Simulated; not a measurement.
# Se4PdNb2, a composed functional: a self-consistent calculation at fixed positions

Program: an electronic-structure code (development build), plane waves with its own PAW datasets. The cell is a known structure type with other elements put in, at an estimated volume. It was generated, and needn't be a real material.

## Input

Lengths are in Å, energies in eV and positions fractional. Keys for the starting density, mixing and convergence are left out.

```yaml
crystal:
  lattice:
    - [0.0, 3.453372, 0.0]
    - [3.942687, -1.726686, 5.451129]
    - [3.016636, 0.0, -5.451129]
  atoms:
    - { symbol: Se, position: [0.6353, 0.2706, 0.9746] }
    - { symbol: Se, position: [0.3647, 0.7294, 0.0254] }
    - { symbol: Pd, position: [0.0, 0.0, 0.0] }
    - { symbol: Se, position: [0.899, 0.798, 0.554] }
    - { symbol: Se, position: [0.101, 0.202, 0.446] }
    - { symbol: Nb, position: [0.2575, 0.515, 0.32] }
    - { symbol: Nb, position: [0.7425, 0.485, 0.68] }
kpoints:
  mp_grid: { grid: [5, 3, 3], shift: [0.0, 0.5, 0.5] }
magnetization:
  spin_polarized: false
scf:
  occupations: { method: fermi_dirac }
  lower_state_search: "off"
hamiltonian:
  pseudopotentials: { kind: paw }
  xc: { exchange: r2scan, correlation: pbe }
basis:
  ecutwfc: 500
```

## Result

- Free energy: -38027.8660 eV per cell, -5432.5523 eV per atom (its zero depends on the PAW datasets)
- Energy extrapolated to zero smearing: -38027.8030 eV per cell
- Valence electrons: 108
- k-points at the start of the run: 23
- Spin: not polarised

Electrons near each atom are the smooth valence density's integral over a sphere (radii in Å: Se 1.40, Pd 1.40, Nb 1.40). The spheres may overlap, only waves up to 11 Å⁻¹ are summed, and the values aren't ionic charges.

| Atom | Electrons |
|---|---|
| Se 1 | 15.24 |
| Se 2 | 15.24 |
| Pd 3 | 17.50 |
| Se 4 | 15.39 |
| Se 5 | 15.39 |
| Nb 6 | 11.48 |
| Nb 7 | 11.48 |

Long-wave Fourier components of the smooth valence density, as its integral over the cell times exp(-iG·r), in electrons:

| h k l | d, Å | Re | Im |
|---|---|---|---|
| 0 1 0 | 6.089 | -0.74 | 0.00 |
| 0 0 1 | 5.639 | 7.90 | 0.00 |
| 0 1 -1 | 5.451 | 15.7 | 0.00 |
| 0 1 1 | 3.467 | 7.45 | 0.00 |
| 0 2 -1 | 3.337 | 9.94 | 0.00 |
| 1 0 0 | 3.322 | 15.2 | 0.00 |
| 1 -1 0 | 3.322 | 15.2 | 0.00 |
| 0 1 -2 | 3.112 | 3.88 | 0.00 |
| 0 2 0 | 3.045 | -14.1 | 0.00 |
| 1 0 -1 | 3.020 | 0.32 | 0.00 |
| 1 -1 1 | 3.020 | 0.31 | 0.00 |
| 0 0 2 | 2.820 | 39.3 | 0.00 |
| 1 0 1 | 2.728 | -35.1 | 0.00 |
| 1 -1 -1 | 2.728 | -35.1 | 0.00 |

This state isn't known to be the ground state.
